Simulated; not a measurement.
# Cl8Be2, PBE: a self-consistent calculation at fixed positions

Program: an electronic-structure code (development build), plane waves with its own PAW datasets. The cell is a known structure type with other elements put in, then strained and with its atoms displaced. It was generated, and needn't be a real material.

## Input

Lengths are in Å, energies in eV and positions fractional. Keys for the starting density, mixing and convergence are left out.

```yaml
crystal:
  lattice:
    - [-4.148819, 4.126557, 3.767272]
    - [4.183501, -4.111593, 3.789138]
    - [3.937688, 3.900461, -3.750677]
  atoms:
    - { symbol: Cl, position: [0.365416, 0.782255, 0.540363] }
    - { symbol: Cl, position: [0.792644, 0.739421, 0.427374] }
    - { symbol: Cl, position: [0.747824, 0.8284, 0.958166] }
    - { symbol: Cl, position: [0.775664, 0.349811, 0.034508] }
    - { symbol: Cl, position: [0.622404, 0.193692, 0.432359] }
    - { symbol: Cl, position: [0.176357, 0.598083, 0.895434] }
    - { symbol: Cl, position: [0.261132, 0.20247, 0.089633] }
    - { symbol: Cl, position: [0.202208, 0.247935, 0.566169] }
    - { symbol: Be, position: [0.113953, 0.874067, 0.233561] }
    - { symbol: Be, position: [0.856618, 0.103492, 0.735542] }
kpoints:
  mp_grid: { grid: [3, 3, 3], shift: [0.5, 0.0, 0.5] }
magnetization:
  spin_polarized: false
scf:
  occupations: { method: fermi_dirac }
  lower_state_search: "off"
hamiltonian:
  pseudopotentials: { kind: paw }
  xc: pbe
basis:
  ecutwfc: 420
```

## Result

- Free energy: -8820.4011 eV per cell, -882.0401 eV per atom (its zero depends on the PAW datasets)
- Energy extrapolated to zero smearing: -8820.0959 eV per cell
- Valence electrons: 60
- k-points at the start of the run: 14
- Spin: not polarised

Electrons near each atom are the smooth valence density's integral over a sphere (radii in Å: Cl 1.28, Be 1.31). The spheres may overlap, only waves up to 11 Å⁻¹ are summed, and the values aren't ionic charges.

| Atom | Electrons |
|---|---|
| Cl 1 | 5.98 |
| Cl 2 | 5.99 |
| Cl 3 | 6.00 |
| Cl 4 | 5.97 |
| Cl 5 | 5.97 |
| Cl 6 | 5.96 |
| Cl 7 | 5.98 |
| Cl 8 | 5.98 |
| Be 9 | 0.96 |
| Be 10 | 0.97 |

Long-wave Fourier components of the smooth valence density, as its integral over the cell times exp(-iG·r), in electrons:

| h k l | d, Å | Re | Im |
|---|---|---|---|
| 1 -1 0 | 5.858 | 1.07 | 0.99 |
| 0 0 1 | 5.559 | -0.64 | -0.42 |
| 0 1 0 | 5.556 | 0.85 | -1.40 |
| 1 0 0 | 5.511 | -0.20 | 0.47 |
| 1 0 -1 | 5.503 | 1.42 | 0.43 |
| 0 1 -1 | 5.487 | -0.96 | 0.59 |
| 1 -1 -1 | 4.056 | 7.02 | 2.47 |
| 1 -1 1 | 4.009 | -6.96 | -2.27 |
| 1 1 -1 | 3.778 | 0.77 | 0.55 |
| 1 -2 0 | 3.330 | 11.6 | -0.42 |
| 2 -1 -1 | 3.313 | -8.29 | 0.29 |
| 1 -2 1 | 3.303 | 7.67 | 0.38 |
| 2 -1 0 | 3.302 | 8.87 | -0.06 |
| 0 1 1 | 3.223 | -7.22 | -3.09 |

This state isn't known to be the ground state.
